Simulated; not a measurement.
# K2Cd2Si2F2, r2SCAN: a self-consistent calculation at fixed positions

Program: an electronic-structure code (development build), plane waves with its own PAW datasets. The cell is a known structure type with other elements put in, at an estimated volume. It was generated, and needn't be a real material.

## Input

Lengths are in Å, energies in eV and positions fractional. Keys for the starting density, mixing and convergence are left out.

```yaml
crystal:
  lattice:
    - [4.431489, 0.0, 0.0]
    - [0.0, 4.431489, 0.0]
    - [0.0, 0.0, 9.425817]
  atoms:
    - { symbol: K, position: [0.25, 0.25, 0.35865] }
    - { symbol: K, position: [0.75, 0.75, 0.64135] }
    - { symbol: Cd, position: [0.25, 0.75, 0.0] }
    - { symbol: Cd, position: [0.75, 0.25, 0.0] }
    - { symbol: Si, position: [0.25, 0.25, 0.81486] }
    - { symbol: Si, position: [0.75, 0.75, 0.18514] }
    - { symbol: F, position: [0.25, 0.75, 0.5] }
    - { symbol: F, position: [0.75, 0.25, 0.5] }
kpoints:
  mp_grid: { grid: [4, 4, 2], shift: [0.0, 0.0, 0.5] }
magnetization:
  spin_polarized: false
scf:
  occupations: { method: fermi_dirac }
  lower_state_search: "off"
hamiltonian:
  pseudopotentials: { kind: paw }
  xc: r2scan
basis:
  ecutwfc: 500
```

## Result

- Free energy: -22519.3966 eV per cell, -2814.9246 eV per atom (its zero depends on the PAW datasets)
- Energy extrapolated to zero smearing: -22519.3316 eV per cell
- Valence electrons: 80
- k-points at the start of the run: 6
- Spin: not polarised

Electrons near each atom are the smooth valence density's integral over a sphere (radii in Å: K 1.40, Cd 1.40, Si 1.40, F 0.96). The spheres may overlap, only waves up to 11 Å⁻¹ are summed, and the values aren't ionic charges.

| Atom | Electrons |
|---|---|
| K 1 | 7.87 |
| K 2 | 7.87 |
| Cd 3 | 18.75 |
| Cd 4 | 18.75 |
| Si 5 | 2.82 |
| Si 6 | 2.82 |
| F 7 | 6.68 |
| F 8 | 6.68 |

Long-wave Fourier components of the smooth valence density, as its integral over the cell times exp(-iG·r), in electrons:

| h k l | d, Å | Re | Im |
|---|---|---|---|
| 0 0 1 | 9.426 | 16.4 | 0.00 |
| 0 0 2 | 4.713 | 40.8 | 0.00 |
| 0 1 1 | 4.010 | -6.40 | 0.00 |
| 0 1 -1 | 4.010 | 6.40 | 0.00 |
| 1 0 1 | 4.010 | -6.40 | 0.00 |
| 1 0 -1 | 4.010 | 6.40 | 0.00 |
| 0 1 2 | 3.228 | 12.4 | 0.00 |
| 0 1 -2 | 3.228 | -12.4 | 0.00 |
| 1 0 2 | 3.228 | 12.4 | 0.00 |
| 1 0 -2 | 3.228 | -12.4 | 0.00 |
| 0 0 3 | 3.142 | 23.3 | 0.00 |
| 1 1 0 | 3.134 | 26.4 | 0.00 |
| 1 -1 0 | 3.134 | -26.4 | 0.00 |
| 1 1 1 | 2.974 | 21.1 | 0.00 |

This state isn't known to be the ground state.
